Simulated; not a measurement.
# Tb4S8Rb4, PBE: a self-consistent calculation at fixed positions

Program: an electronic-structure code (development build), plane waves with its own PAW datasets. The cell is strained, with displaced atoms. It was generated, and needn't be a real material.

## Input

Lengths are in Å, energies in eV and positions fractional. Keys for the starting density, mixing and convergence are left out.

```yaml
crystal:
  lattice:
    - [6.078352, 3.441101, -0.054495]
    - [-4.035079, 6.852488, 0.016321]
    - [-0.049967, 4.557083, 7.474053]
  atoms:
    - { symbol: Tb, position: [0.00798, 0.991454, 0.486044] }
    - { symbol: Tb, position: [0.030961, 0.505191, 0.502005] }
    - { symbol: Tb, position: [0.500365, 0.739958, 0.510778] }
    - { symbol: Tb, position: [0.491042, 0.257719, 0.497226] }
    - { symbol: S, position: [0.29065, 0.398937, 0.710155] }
    - { symbol: S, position: [0.253221, 0.903869, 0.692725] }
    - { symbol: S, position: [0.737433, 0.14684, 0.678385] }
    - { symbol: S, position: [0.727552, 0.648057, 0.69482] }
    - { symbol: S, position: [0.236603, 0.354664, 0.306557] }
    - { symbol: S, position: [0.228396, 0.874203, 0.309157] }
    - { symbol: S, position: [0.745866, 0.114581, 0.301469] }
    - { symbol: S, position: [0.697537, 0.594901, 0.337068] }
    - { symbol: Rb, position: [0.990688, 0.98172, 0.015673] }
    - { symbol: Rb, position: [0.009164, 0.46589, 0.013032] }
    - { symbol: Rb, position: [0.475301, 0.697657, 0.028888] }
    - { symbol: Rb, position: [0.524029, 0.231793, 0.004501] }
kpoints:
  mp_grid: { grid: [3, 3, 3], shift: [0.5, 0.0, 0.0] }
magnetization:
  spin_polarized: false
scf:
  occupations: { method: fermi_dirac }
  lower_state_search: "off"
hamiltonian:
  pseudopotentials: { kind: paw }
  xc: pbe
basis:
  ecutwfc: 420
```

## Result

- Free energy: -60065.8055 eV per cell, -3754.1128 eV per atom (its zero depends on the PAW datasets)
- Energy extrapolated to zero smearing: -60064.2400 eV per cell
- Valence electrons: 160
- k-points at the start of the run: 14
- Spin: not polarised

Electrons near each atom are the smooth valence density's integral over a sphere (radii in Å: Tb 1.40, S 1.32, Rb 1.40). The spheres may overlap, only waves up to 11 Å⁻¹ are summed, and the values aren't ionic charges.

| Atom | Electrons |
|---|---|
| Tb 1 | 16.98 |
| Tb 2 | 16.81 |
| Tb 3 | 17.05 |
| Tb 4 | 16.99 |
| S 5 | 5.42 |
| S 6 | 5.36 |
| S 7 | 5.34 |
| S 8 | 5.43 |
| S 9 | 5.47 |
| S 10 | 5.49 |
| S 11 | 5.40 |
| S 12 | 5.45 |
| Rb 13 | 7.49 |
| Rb 14 | 7.51 |
| Rb 15 | 7.52 |
| Rb 16 | 7.51 |

Long-wave Fourier components of the smooth valence density, as its integral over the cell times exp(-iG·r), in electrons:

| h k l | d, Å | Re | Im |
|---|---|---|---|
| 0 0 1 | 7.483 | -53.8 | -2.95 |
| 0 1 1 | 7.033 | -1.02 | -4.94 |
| 0 1 0 | 7.010 | -3.08 | -0.73 |
| 1 0 0 | 6.698 | -3.50 | -5.09 |
| 1 0 1 | 5.888 | 1.31 | -0.34 |
| 1 -1 0 | 5.247 | 4.72 | 2.03 |
| 1 1 1 | 5.163 | 0.35 | -4.22 |
| 1 -1 -1 | 4.588 | -4.16 | 2.52 |
| 1 1 0 | 4.520 | 6.69 | 3.35 |
| 1 0 -1 | 4.408 | 1.93 | 6.42 |
| 0 1 2 | 4.233 | 0.17 | 2.74 |
| 0 1 -1 | 4.218 | 1.88 | -0.59 |
| 1 -1 1 | 4.053 | -3.03 | -0.02 |
| 1 1 2 | 4.023 | 0.02 | 4.42 |

This state isn't known to be the ground state.
